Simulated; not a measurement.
# Sb2Na2Ti2O, PBE +U: a self-consistent calculation at fixed positions

Program: an electronic-structure code (development build), plane waves with its own PAW datasets. The cell is strained, with displaced atoms. It was generated, and needn't be a real material.

## Input

Lengths are in Å, energies in eV and positions fractional. Keys for the starting density, mixing and convergence are left out.

```yaml
crystal:
  lattice:
    - [-0.021927, 4.274233, 0.201214]
    - [4.273975, -0.021927, -0.004552]
    - [2.1351, 1.724996, -7.994599]
  atoms:
    - { symbol: Sb, position: [0.115607, 0.118612, 0.766707] }
    - { symbol: Sb, position: [0.856636, 0.877694, 0.235344] }
    - { symbol: Na, position: [0.333995, 0.327022, 0.350357] }
    - { symbol: Na, position: [0.679305, 0.704046, 0.632586] }
    - { symbol: Ti, position: [0.504607, 0.005883, 0.991349] }
    - { symbol: Ti, position: [0.998835, 0.503154, 0.016522] }
    - { symbol: O, position: [0.476782, 0.547798, 0.998174] }
kpoints:
  mp_grid: { grid: [4, 4, 3], shift: [0.0, 0.5, 0.5] }
magnetization:
  spin_polarized: true
scf:
  occupations: { method: fermi_dirac }
hamiltonian:
  pseudopotentials: { kind: paw }
  xc: pbe
  hubbard:
    projectors: all-electron-ortho-atomic
    sites: [{ species: Ti, l: d, u: 2.78, j: 0.81 }]
basis:
  ecutwfc: 420
```

## Result

- Free energy: -21509.6863 eV per cell, -3072.8123 eV per atom (its zero depends on the PAW datasets)
- Energy extrapolated to zero smearing: -21509.6618 eV per cell
- Valence electrons: 78
- k-points at the start of the run: 24
- Spin: collinear
- Total spin moment of the cell: about 2.0 μB

Electrons near each atom are the smooth valence density's integral over a sphere (radii in Å: Sb 1.40, Na 1.40, Ti 1.40, O 0.95). The spheres may overlap, only waves up to 11 Å⁻¹ are summed, and the values aren't ionic charges. The spin moments are the program's own, from other spheres that don't overlap.

| Atom | Electrons | Spin moment, μB |
|---|---|---|
| Sb 1 | 13.30 | -0.05 |
| Sb 2 | 13.34 | -0.05 |
| Na 3 | 8.28 | 0.00 |
| Na 4 | 8.26 | 0.00 |
| Ti 5 | 11.09 | 0.63 |
| Ti 6 | 10.96 | 0.70 |
| O 7 | 5.70 | -0.03 |

Long-wave Fourier components of the smooth valence density, as its integral over the cell times exp(-iG·r), in electrons:

| h k l | d, Å | Re | Im |
|---|---|---|---|
| 0 0 1 | 8.065 | 19.7 | -1.06 |
| 1 0 0 | 4.219 | 3.47 | 1.24 |
| 0 1 1 | 4.133 | 4.94 | 3.14 |
| 0 1 0 | 4.130 | 5.81 | 2.12 |
| 0 0 2 | 4.033 | -2.13 | -0.78 |
| 1 0 1 | 4.023 | 6.55 | -0.55 |
| 1 0 -1 | 3.507 | -4.22 | -1.63 |
| 0 1 2 | 3.348 | -1.95 | 3.82 |
| 0 1 -1 | 3.343 | -3.25 | -2.11 |
| 1 0 2 | 3.192 | -1.45 | -2.81 |
| 1 -1 0 | 3.032 | 20.6 | 3.82 |
| 1 1 1 | 3.002 | 20.8 | 0.79 |
| 1 -1 -1 | 2.906 | -16.7 | 1.33 |
| 1 1 0 | 2.877 | -18.1 | 1.05 |

This state isn't known to be the ground state.
